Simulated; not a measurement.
# BeK4As2, a composed functional: a self-consistent calculation at fixed positions

Program: an electronic-structure code (development build), plane waves with its own PAW datasets. The cell is disordered. It was generated, and needn't be a real material.

## Input

Lengths are in Å, energies in eV and positions fractional. Keys for the starting density, mixing and convergence are left out.

```yaml
crystal:
  lattice:
    - [6.576251, -1.048919, -0.354654]
    - [-0.377807, 7.023377, -0.331166]
    - [-0.786444, 0.930231, 5.911065]
  atoms:
    - { symbol: Be, position: [0.909439, 0.036145, 0.193364] }
    - { symbol: K, position: [0.467201, 0.357075, 0.016181] }
    - { symbol: K, position: [0.335696, 0.986834, 0.512391] }
    - { symbol: As, position: [0.750551, 0.797356, 0.50525] }
    - { symbol: As, position: [0.285071, 0.507191, 0.471591] }
    - { symbol: K, position: [0.065192, 0.712279, 0.988582] }
    - { symbol: K, position: [0.902216, 0.234768, 0.697385] }
kpoints:
  mp_grid: { grid: [3, 3, 3], shift: [0.0, 0.5, 0.5] }
magnetization:
  spin_polarized: false
scf:
  occupations: { method: methfessel_paxton, width: 0.1497 }
  lower_state_search: "off"
hamiltonian:
  pseudopotentials: { kind: paw }
  xc: { exchange: { pbe: 0.44, slater: 0.56 }, correlation: pbe }
basis:
  ecutwfc: 420
```

## Result

- Free energy: -15676.6852 eV per cell, -2239.5265 eV per atom (its zero depends on the PAW datasets)
- Energy extrapolated to zero smearing: -15676.6901 eV per cell
- Valence electrons: 68
- k-points at the start of the run: 14
- Spin: not polarised

Electrons near each atom are the smooth valence density's integral over a sphere (radii in Å: Be 1.31, K 1.40, As 1.40). The spheres may overlap, only waves up to 11 Å⁻¹ are summed, and the values aren't ionic charges.

| Atom | Electrons |
|---|---|
| Be 1 | 1.22 |
| K 2 | 7.81 |
| K 3 | 7.84 |
| As 4 | 13.71 |
| As 5 | 13.70 |
| K 6 | 7.83 |
| K 7 | 7.84 |

Long-wave Fourier components of the smooth valence density, as its integral over the cell times exp(-iG·r), in electrons:

| h k l | d, Å | Re | Im |
|---|---|---|---|
| 0 1 0 | 6.869 | -6.51 | 7.99 |
| 1 0 0 | 6.410 | 0.25 | -5.65 |
| 0 0 1 | 5.891 | -21.4 | 3.99 |
| 1 -1 0 | 5.202 | 9.38 | 7.98 |
| 1 0 -1 | 4.806 | 9.69 | -5.44 |
| 0 1 1 | 4.648 | 1.21 | -6.98 |
| 1 -1 -1 | 4.378 | -5.27 | -16.1 |
| 0 1 -1 | 4.314 | -7.90 | -12.2 |
| 1 1 0 | 4.298 | -2.15 | 17.4 |
| 1 0 1 | 3.983 | -0.95 | 5.48 |
| 1 1 -1 | 3.608 | 6.40 | 1.79 |
| 1 -1 1 | 3.550 | -9.10 | -22.8 |
| 0 2 0 | 3.434 | -3.92 | 7.63 |
| 1 1 1 | 3.350 | 18.7 | 4.85 |

This state isn't known to be the ground state.
